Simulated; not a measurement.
# Re2, r2SCAN with spin-orbit coupling: a self-consistent calculation at fixed positions

Program: an electronic-structure code (development build), plane waves with its own PAW datasets. The cell is a known structure type with other elements put in, at an estimated volume. It was generated, and needn't be a real material.

## Input

Lengths are in Å, energies in eV and positions fractional. Keys for the starting density, mixing and convergence are left out.

```yaml
crystal:
  lattice:
    - [2.800516, 0.0, 0.0]
    - [-1.400258, 2.425319, 0.0]
    - [0.0, 0.0, 4.381545]
  atoms:
    - { symbol: Re, position: [0.33333, 0.66667, 0.25], spin: 2, spin_axis: [0.17028, -0.87199, -0.45895] }
    - { symbol: Re, position: [0.66666, 0.33333, 0.75], spin: 2, spin_axis: [0.17028, -0.87199, -0.45895] }
kpoints:
  mp_grid: { grid: [7, 7, 4], shift: [0.0, 0.0, 0.0] }
magnetization:
  noncollinear: true
  spin_orbit: true
scf:
  occupations: { method: gaussian, width: 0.012 }
hamiltonian:
  pseudopotentials: { kind: paw_fr }
  xc: r2scan
basis:
  ecutwfc: 500
```

## Result

- Free energy: -21712.7244 eV per cell, -10856.3622 eV per atom (its zero depends on the PAW datasets)
- Energy extrapolated to zero smearing: -21712.7243 eV per cell
- Valence electrons: 30
- k-points at the start of the run: 99
- Spin: spinor wavefunctions
- Total spin moment of the cell: about (0.0, 0.0, 0.0) μB

Electrons near each atom are the smooth valence density's integral over a sphere (radii in Å: Re 1.40). The spheres may overlap, only waves up to 11 Å⁻¹ are summed, and the values aren't ionic charges. The spin moments are the program's own, under a smooth weight round each atom that overlaps its neighbours', so an atom can show some of a neighbour's spin and they needn't add up to the total.

| Atom | Electrons | Spin moment (x, y, z), μB |
|---|---|---|
| Re 1 | 13.95 | 0.00, -0.02, -0.01 |
| Re 2 | 13.95 | 0.00, -0.02, -0.01 |

Long-wave Fourier components of the smooth valence density, as its integral over the cell times exp(-iG·r), in electrons:

| h k l | d, Å | Re | Im |
|---|---|---|---|
| 0 1 0 | 2.425 | -6.25 | 0.00 |
| 1 0 0 | 2.425 | -6.25 | 0.00 |
| 1 -1 0 | 2.425 | -6.25 | 0.00 |
| 0 0 2 | 2.191 | -10.6 | 0.00 |
| 0 1 1 | 2.122 | 8.71 | 0.00 |
| 0 1 -1 | 2.122 | -8.71 | 0.00 |
| 1 0 1 | 2.122 | -8.71 | 0.00 |
| 1 0 -1 | 2.122 | 8.71 | 0.00 |
| 1 -1 1 | 2.122 | 8.71 | 0.00 |
| 1 -1 -1 | 2.122 | -8.71 | 0.00 |
| 0 1 2 | 1.626 | 2.86 | 0.00 |
| 0 1 -2 | 1.626 | 2.86 | 0.00 |
| 1 0 2 | 1.626 | 2.86 | 0.00 |
| 1 0 -2 | 1.626 | 2.86 | 0.00 |

This state isn't known to be the ground state.
